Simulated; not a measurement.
# Dy2Te2, r2SCAN +U: a self-consistent calculation at fixed positions

Program: an electronic-structure code (development build), plane waves with its own PAW datasets. The cell is strained, with displaced atoms. It was generated, and needn't be a real material.

## Input

Lengths are in Å, energies in eV and positions fractional. Keys for the starting density, mixing and convergence are left out.

```yaml
crystal:
  lattice:
    - [-2.911419, 0.001343, 2.907357]
    - [2.970544, 0.062212, 2.966482]
    - [0.060868, 6.182059, 0.063555]
  atoms:
    - { symbol: Dy, position: [0.021475, 0.963573, 0.991987], spin: 3.5 }
    - { symbol: Dy, position: [0.5344, 0.520273, 0.499052], spin: -3.5 }
    - { symbol: Te, position: [0.976671, 0.996152, 0.521454] }
    - { symbol: Te, position: [0.51712, 0.492169, 0.014066] }
  symmetry: { detect: false, time_reversal: true }
kpoints:
  mp_grid: { grid: [5, 4, 3], shift: [0.0, 0.5, 0.5] }
magnetization:
  spin_polarized: true
scf:
  occupations: { method: fermi_dirac }
hamiltonian:
  pseudopotentials: { kind: paw }
  xc: r2scan
  hubbard:
    projectors: all-electron-ortho-atomic
    sites: [{ species: Dy, l: f, u_eff: 4.21 }]
basis:
  ecutwfc: 500
```

## Result

- Free energy: -35230.8204 eV per cell, -8807.7051 eV per atom (its zero depends on the PAW datasets)
- Energy extrapolated to zero smearing: -35230.7542 eV per cell
- Valence electrons: 72
- k-points at the start of the run: 30
- Spin: collinear
- Total spin moment of the cell: about 0.1 μB

Electrons near each atom are the smooth valence density's integral over a sphere (radii in Å: Dy 1.40, Te 1.40). The spheres may overlap, only waves up to 11 Å⁻¹ are summed, and the values aren't ionic charges. The spin moments are the program's own, from other spheres that don't overlap.

| Atom | Electrons | Spin moment, μB |
|---|---|---|
| Dy 1 | 18.01 | 4.36 |
| Dy 2 | 18.04 | -4.32 |
| Te 3 | 14.46 | 0.01 |
| Te 4 | 14.44 | -0.01 |

Long-wave Fourier components of the smooth valence density, as its integral over the cell times exp(-iG·r), in electrons:

| h k l | d, Å | Re | Im |
|---|---|---|---|
| 0 0 1 | 6.180 | 0.04 | 1.42 |
| 0 1 0 | 4.197 | -0.28 | 5.16 |
| 1 0 0 | 4.114 | 0.16 | 4.24 |
| 0 1 1 | 3.520 | 6.03 | 3.79 |
| 0 1 -1 | 3.426 | 6.50 | -2.51 |
| 1 0 1 | 3.426 | 6.46 | -2.14 |
| 1 0 -1 | 3.424 | 6.45 | -8.36 |
| 0 0 2 | 3.090 | 44.8 | -2.83 |
| 1 -1 0 | 2.940 | 42.5 | -5.87 |
| 1 1 0 | 2.936 | 42.5 | -2.01 |
| 1 -1 -1 | 2.676 | -0.68 | -6.32 |
| 1 1 1 | 2.674 | 0.44 | 3.99 |
| 1 -1 1 | 2.635 | -0.77 | -4.51 |
| 1 1 -1 | 2.631 | 1.04 | 2.17 |

A later search on this cell and these settings reached a lower state, so the state above isn't the ground state. An open f shell has many self-consistent states, and a run often ends in a higher one.
